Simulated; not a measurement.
# CdPd3, a composed functional: a self-consistent calculation at fixed positions

Program: an electronic-structure code (development build), plane waves with its own PAW datasets. The cell is a known structure type with other elements put in, then strained and with its atoms displaced. It was generated, and needn't be a real material.

## Input

Lengths are in Å, energies in eV and positions fractional. Keys for the starting density, mixing and convergence are left out.

```yaml
crystal:
  lattice:
    - [3.906242, -0.025823, -0.053167]
    - [-0.025823, 3.927871, 0.042154]
    - [-0.053167, 0.042154, 3.98012]
  atoms:
    - { symbol: Cd, position: [0.99396, 0.973745, 0.035345] }
    - { symbol: Pd, position: [0.978889, 0.489912, 0.50632] }
    - { symbol: Pd, position: [0.482667, 0.034343, 0.502891] }
    - { symbol: Pd, position: [0.539987, 0.473238, 0.043649] }
kpoints:
  mp_grid: { grid: [5, 5, 5], shift: [0.0, 0.0, 0.5] }
magnetization:
  spin_polarized: false
scf:
  occupations: { method: fermi_dirac }
  lower_state_search: "off"
hamiltonian:
  pseudopotentials: { kind: paw }
  xc:
    exchange: { pbe: { weight: 1.0, kappa: 1.199, mu: 0.1719 } }
    correlation: pbesol
basis:
  ecutwfc: 420
```

## Result

- Free energy: -29073.5929 eV per cell, -7268.3982 eV per atom (its zero depends on the PAW datasets)
- Energy extrapolated to zero smearing: -29073.5350 eV per cell
- Valence electrons: 74
- k-points at the start of the run: 63
- Spin: not polarised

Electrons near each atom are the smooth valence density's integral over a sphere (radii in Å: Cd 1.40, Pd 1.40). The spheres may overlap, only waves up to 11 Å⁻¹ are summed, and the values aren't ionic charges.

| Atom | Electrons |
|---|---|
| Cd 1 | 19.04 |
| Pd 2 | 17.45 |
| Pd 3 | 17.44 |
| Pd 4 | 17.49 |

Long-wave Fourier components of the smooth valence density, as its integral over the cell times exp(-iG·r), in electrons:

| h k l | d, Å | Re | Im |
|---|---|---|---|
| 0 0 1 | 3.978 | 0.88 | -6.43 |
| 0 1 0 | 3.927 | 1.46 | -3.58 |
| 1 0 0 | 3.905 | 2.15 | 4.35 |
| 1 0 -1 | 2.825 | 1.45 | 2.58 |
| 0 1 1 | 2.825 | 2.14 | 3.26 |
| 1 -1 0 | 2.787 | 1.35 | -10.3 |
| 0 1 -1 | 2.766 | 2.06 | 3.39 |
| 1 1 0 | 2.752 | 1.78 | 0.69 |
| 1 0 1 | 2.750 | 3.05 | 3.11 |
| 1 -1 -1 | 2.320 | 37.2 | 3.73 |
| 1 1 -1 | 2.267 | 35.6 | 7.31 |
| 1 1 1 | 2.259 | 36.1 | -2.98 |
| 1 -1 1 | 2.247 | 33.5 | -6.27 |
| 0 0 2 | 1.989 | 29.2 | -8.62 |

This state isn't known to be the ground state.
